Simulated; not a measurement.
# Rh2Si2Lu, a composed functional: a self-consistent calculation at fixed positions

Program: an electronic-structure code (development build), plane waves with its own PAW datasets. The cell is a known structure type with other elements put in, at an estimated volume. It was generated, and needn't be a real material.

## Input

Lengths are in Å, energies in eV and positions fractional. Keys for the starting density, mixing and convergence are left out.

```yaml
crystal:
  lattice:
    - [0.0, 3.930894, 0.0]
    - [3.930894, 0.0, 0.0]
    - [1.965447, 1.965447, -4.843647]
  atoms:
    - { symbol: Rh, position: [0.75, 0.25, 0.5] }
    - { symbol: Rh, position: [0.25, 0.75, 0.5] }
    - { symbol: Si, position: [0.3725, 0.3725, 0.255] }
    - { symbol: Si, position: [0.6275, 0.6275, 0.745] }
    - { symbol: Lu, position: [0.0, 0.0, 0.0] }
kpoints:
  mp_grid: { grid: [5, 5, 4], shift: [0.5, 0.5, 0.0] }
magnetization:
  spin_polarized: false
scf:
  occupations: { method: fermi_dirac }
  lower_state_search: "off"
hamiltonian:
  pseudopotentials: { kind: paw }
  xc: { exchange: { pbe: 0.53, rpw86: 0.47 }, correlation: pbe }
basis:
  ecutwfc: 420
```

## Result

- Free energy: -28899.7630 eV per cell, -5779.9526 eV per atom (its zero depends on the PAW datasets)
- Energy extrapolated to zero smearing: -28899.7289 eV per cell
- Valence electrons: 67
- k-points at the start of the run: 33
- Spin: not polarised

Electrons near each atom are the smooth valence density's integral over a sphere (radii in Å: Rh 1.40, Si 1.40, Lu 1.40). The spheres may overlap, only waves up to 11 Å⁻¹ are summed, and the values aren't ionic charges.

| Atom | Electrons |
|---|---|
| Rh 1 | 16.88 |
| Rh 2 | 16.88 |
| Si 3 | 4.28 |
| Si 4 | 4.28 |
| Lu 5 | 22.92 |

Long-wave Fourier components of the smooth valence density, as its integral over the cell times exp(-iG·r), in electrons:

| h k l | d, Å | Re | Im |
|---|---|---|---|
| 0 0 1 | 4.844 | -7.18 | 0.00 |
| 0 1 0 | 3.642 | 16.6 | 0.00 |
| 0 1 1 | 3.642 | 16.6 | 0.00 |
| 1 0 0 | 3.642 | 16.6 | 0.00 |
| 1 0 1 | 3.642 | 16.6 | 0.00 |
| 1 1 1 | 2.780 | -1.97 | 0.00 |
| 1 -1 0 | 2.780 | -1.98 | 0.00 |
| 0 1 -1 | 2.495 | 16.0 | 0.00 |
| 1 0 -1 | 2.495 | 16.0 | 0.00 |
| 0 1 2 | 2.495 | 16.0 | 0.00 |
| 1 0 2 | 2.495 | 16.0 | 0.00 |
| 0 0 2 | 2.422 | 31.1 | 0.00 |
| 1 1 0 | 2.411 | 31.9 | 0.00 |
| 1 1 2 | 2.411 | 31.9 | 0.00 |

This state isn't known to be the ground state.
